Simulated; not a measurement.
# Ni2Cl2N4H8, LDA: a self-consistent calculation at fixed positions

Program: an electronic-structure code (development build), plane waves with its own PAW datasets. The cell is a known structure type with other elements put in, at an estimated volume. It was generated, and needn't be a real material.

## Input

Lengths are in Å, energies in eV and positions fractional. Keys for the starting density, mixing and convergence are left out.

```yaml
crystal:
  lattice:
    - [4.040304, 0.0, 0.0]
    - [0.0, 6.608197, 0.0]
    - [-1.084563, 0.0, 6.903808]
  atoms:
    - { symbol: Ni, position: [0.7668, 0.9555, 0.5505] }
    - { symbol: Ni, position: [0.2332, 0.4555, 0.4495] }
    - { symbol: Cl, position: [0.78305, 0.3284, 0.62736] }
    - { symbol: Cl, position: [0.21695, 0.8284, 0.37264] }
    - { symbol: "N", position: [0.831, 0.836, 0.8168] }
    - { symbol: "N", position: [0.169, 0.336, 0.1832] }
    - { symbol: H, position: [0.812, 0.689093, 0.805491] }
    - { symbol: H, position: [0.188, 0.189093, 0.194509] }
    - { symbol: H, position: [0.057964, 0.866337, 0.880531] }
    - { symbol: H, position: [0.942036, 0.366337, 0.119469] }
    - { symbol: "N", position: [0.606, 0.904, 0.9323] }
    - { symbol: "N", position: [0.394, 0.404, 0.0677] }
    - { symbol: H, position: [0.602, 0.0404, 0.9186] }
    - { symbol: H, position: [0.398, 0.5404, 0.0814] }
    - { symbol: H, position: [0.7532, 0.8815, 0.0581] }
    - { symbol: H, position: [0.2468, 0.3815, 0.9419] }
kpoints:
  mp_grid: { grid: [5, 3, 3], shift: [0.5, 0.0, 0.0] }
magnetization:
  spin_polarized: false
scf:
  occupations: { method: gaussian, width: 0.0779 }
  lower_state_search: "off"
hamiltonian:
  pseudopotentials: { kind: paw }
  xc: lda
basis:
  ecutwfc: 420
```

## Result

- Free energy: -15253.9117 eV per cell, -953.3695 eV per atom (its zero depends on the PAW datasets)
- Energy extrapolated to zero smearing: -15253.8788 eV per cell
- Valence electrons: 78
- k-points at the start of the run: 16
- Spin: not polarised

Electrons near each atom are the smooth valence density's integral over a sphere (radii in Å: Ni 1.38, Cl 1.28, N 1.02, H 0.66). The spheres may overlap, only waves up to 11 Å⁻¹ are summed, and the values aren't ionic charges.

| Atom | Electrons |
|---|---|
| Ni 1 | 17.35 |
| Ni 2 | 17.35 |
| Cl 3 | 6.15 |
| Cl 4 | 6.15 |
| N 5 | 5.72 |
| N 6 | 5.72 |
| H 7 | 1.04 |
| H 8 | 1.04 |
| H 9 | 1.04 |
| H 10 | 1.04 |
| N 11 | 5.73 |
| N 12 | 5.73 |
| H 13 | 1.20 |
| H 14 | 1.20 |
| H 15 | 1.02 |
| H 16 | 1.02 |

Long-wave Fourier components of the smooth valence density, as its integral over the cell times exp(-iG·r), in electrons:

| h k l | d, Å | Re | Im |
|---|---|---|---|
| 0 0 1 | 6.904 | -23.6 | 0.00 |
| 0 1 1 | 4.774 | -6.24 | 13.4 |
| 0 1 -1 | 4.774 | 6.24 | -13.4 |
| 1 0 0 | 3.991 | 3.36 | 0.00 |
| 1 0 -1 | 3.714 | 16.0 | 0.00 |
| 0 0 2 | 3.452 | 23.7 | 0.00 |
| 1 1 0 | 3.417 | -10.2 | 31.6 |
| 1 -1 0 | 3.417 | 10.2 | 31.6 |
| 0 2 0 | 3.304 | 19.0 | 36.1 |
| 1 0 1 | 3.244 | -30.0 | 0.00 |
| 1 1 -1 | 3.238 | -0.48 | -17.4 |
| 1 -1 -1 | 3.238 | 0.48 | -17.4 |
| 0 1 2 | 3.060 | -9.80 | -4.65 |
| 0 1 -2 | 3.060 | 9.80 | 4.65 |

This state isn't known to be the ground state.
